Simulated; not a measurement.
# BrBi2O4Pr, r2SCAN +U: a self-consistent calculation at fixed positions

Program: an electronic-structure code (development build), plane waves with its own PAW datasets. The cell is a known structure type with other elements put in, at an estimated volume. It was generated, and needn't be a real material.

## Input

Lengths are in Å, energies in eV and positions fractional. Keys for the starting density, mixing and convergence are left out.

```yaml
crystal:
  lattice:
    - [3.90002, 0.0, 0.0]
    - [0.0, 3.90002, 0.0]
    - [0.0, 0.0, 9.251262]
  atoms:
    - { symbol: Br, position: [0.0, 0.0, 0.5] }
    - { symbol: Bi, position: [0.5, 0.5, 0.7293] }
    - { symbol: Bi, position: [0.5, 0.5, 0.2707] }
    - { symbol: O, position: [0.5, 0.0, 0.851] }
    - { symbol: O, position: [0.0, 0.5, 0.851] }
    - { symbol: O, position: [0.5, 0.0, 0.149] }
    - { symbol: O, position: [0.0, 0.5, 0.149] }
    - { symbol: Pr, position: [0.0, 0.0, 0.0], spin: 2.0 }
kpoints:
  mp_grid: { grid: [5, 5, 2], shift: [0.5, 0.5, 0.0] }
magnetization:
  spin_polarized: true
scf:
  occupations: { method: fermi_dirac, width: 0.0307 }
hamiltonian:
  pseudopotentials: { kind: paw }
  xc: r2scan
  hubbard:
    projectors: all-electron-ortho-atomic
    sites: [{ species: Pr, l: f, u_eff: 5.15 }]
    double_counting: amf
basis:
  ecutwfc: 500
```

## Result

- Free energy: -36847.9686 eV per cell, -4605.9961 eV per atom (its zero depends on the PAW datasets)
- Energy extrapolated to zero smearing: -36847.9686 eV per cell
- Valence electrons: 74
- k-points at the start of the run: 26 (the crystal's symmetry wasn't imposed)
- Spin: collinear, with every site's spin moment under 0.01 μB

Electrons near each atom are the smooth valence density's integral over a sphere (radii in Å: Br 1.40, Bi 1.40, O 0.95, Pr 1.40). The spheres may overlap, only waves up to 11 Å⁻¹ are summed, and the values aren't ionic charges.

| Atom | Electrons |
|---|---|
| Br 1 | 6.10 |
| Bi 2 | 12.68 |
| Bi 3 | 12.68 |
| O 4 | 5.74 |
| O 5 | 5.74 |
| O 6 | 5.74 |
| O 7 | 5.74 |
| Pr 8 | 10.55 |

Eigenvalues of the Hubbard occupation matrices (spin up; spin down):

- Pr 8 4f: 0.01 0.01 0.01 0.02 0.02 0.04 1.00; 0.01 0.01 0.02 0.02 0.02 0.04 1.00

Long-wave Fourier components of the smooth valence density, as its integral over the cell times exp(-iG·r), in electrons:

| h k l | d, Å | Re | Im |
|---|---|---|---|
| 0 0 1 | 9.251 | 15.6 | 0.00 |
| 0 0 2 | 4.626 | -13.9 | 0.00 |
| 0 1 0 | 3.900 | -7.62 | 0.00 |
| 1 0 0 | 3.900 | -7.62 | 0.00 |
| 0 1 1 | 3.594 | 5.78 | 0.00 |
| 0 1 -1 | 3.594 | 5.78 | 0.00 |
| 1 0 1 | 3.594 | 5.78 | 0.00 |
| 1 0 -1 | 3.594 | 5.78 | 0.00 |
| 0 0 3 | 3.084 | -8.48 | 0.00 |
| 0 1 2 | 2.982 | 23.5 | 0.00 |
| 0 1 -2 | 2.982 | 23.5 | 0.00 |
| 1 0 2 | 2.982 | 23.5 | 0.00 |
| 1 0 -2 | 2.982 | 23.5 | 0.00 |
| 1 1 0 | 2.758 | 4.49 | 0.00 |

This state isn't known to be the ground state. An open f shell has many self-consistent states, and a run often ends in a higher one.
